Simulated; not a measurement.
# Mn6Sc2P2, BLYP: a self-consistent calculation at fixed positions

Program: an electronic-structure code (development build), plane waves with its own PAW datasets. The cell is a known structure type with other elements put in, then strained and with its atoms displaced. It was generated, and needn't be a real material.

## Input

Lengths are in Å, energies in eV and positions fractional. Keys for the starting density, mixing and convergence are left out.

```yaml
crystal:
  lattice:
    - [5.483631, -0.003372, 0.005279]
    - [-0.003372, 5.461344, 0.002426]
    - [0.004982, 0.00229, 5.179487]
  atoms:
    - { symbol: Mn, position: [0.006789, 0.510228, 0.142261] }
    - { symbol: Mn, position: [0.508896, 0.996967, 0.850705] }
    - { symbol: Mn, position: [0.253923, 0.250143, 0.489054] }
    - { symbol: Mn, position: [0.261224, 0.744593, 0.489515] }
    - { symbol: Mn, position: [0.753476, 0.752409, 0.488306] }
    - { symbol: Mn, position: [0.745749, 0.237493, 0.50194] }
    - { symbol: Sc, position: [0.012662, 0.992065, 0.986218] }
    - { symbol: Sc, position: [0.508439, 0.498591, 0.010138] }
    - { symbol: P, position: [0.988607, 0.518705, 0.72965] }
    - { symbol: P, position: [0.512226, 0.00672, 0.279949] }
kpoints:
  mp_grid: { grid: [4, 4, 4], shift: [0.5, 0.0, 0.5] }
magnetization:
  spin_polarized: false
scf:
  occupations: { method: fermi_dirac }
  lower_state_search: "off"
hamiltonian:
  pseudopotentials: { kind: paw }
  xc: blyp
basis:
  ecutwfc: 420
```

## Result

- Free energy: -29239.6474 eV per cell, -2923.9647 eV per atom (its zero depends on the PAW datasets)
- Energy extrapolated to zero smearing: -29239.2833 eV per cell
- Valence electrons: 122
- k-points at the start of the run: 32
- Spin: not polarised

Electrons near each atom are the smooth valence density's integral over a sphere (radii in Å: Mn 1.40, Sc 1.40, P 1.39). The spheres may overlap, only waves up to 11 Å⁻¹ are summed, and the values aren't ionic charges.

| Atom | Electrons |
|---|---|
| Mn 1 | 14.79 |
| Mn 2 | 14.71 |
| Mn 3 | 14.66 |
| Mn 4 | 14.72 |
| Mn 5 | 14.86 |
| Mn 6 | 14.79 |
| Sc 7 | 9.48 |
| Sc 8 | 9.48 |
| P 9 | 5.23 |
| P 10 | 5.46 |

Long-wave Fourier components of the smooth valence density, as its integral over the cell times exp(-iG·r), in electrons:

| h k l | d, Å | Re | Im |
|---|---|---|---|
| 1 0 0 | 5.484 | -1.34 | 0.53 |
| 0 1 0 | 5.461 | 0.82 | 1.80 |
| 0 0 1 | 5.179 | -19.9 | -1.99 |
| 1 -1 0 | 3.872 | -14.0 | 0.21 |
| 1 1 0 | 3.867 | -14.1 | 3.21 |
| 1 0 1 | 3.769 | 0.06 | -12.5 |
| 1 0 -1 | 3.762 | 3.46 | 12.0 |
| 0 1 1 | 3.760 | -0.39 | 15.5 |
| 0 1 -1 | 3.756 | -2.22 | -13.7 |
| 1 -1 1 | 3.102 | 0.11 | -3.29 |
| 1 1 1 | 3.102 | 1.28 | -0.26 |
| 1 -1 -1 | 3.100 | 0.69 | -1.19 |
| 1 1 -1 | 3.096 | -0.19 | -1.73 |
| 2 0 0 | 2.742 | -5.14 | -1.74 |

This state isn't known to be the ground state.
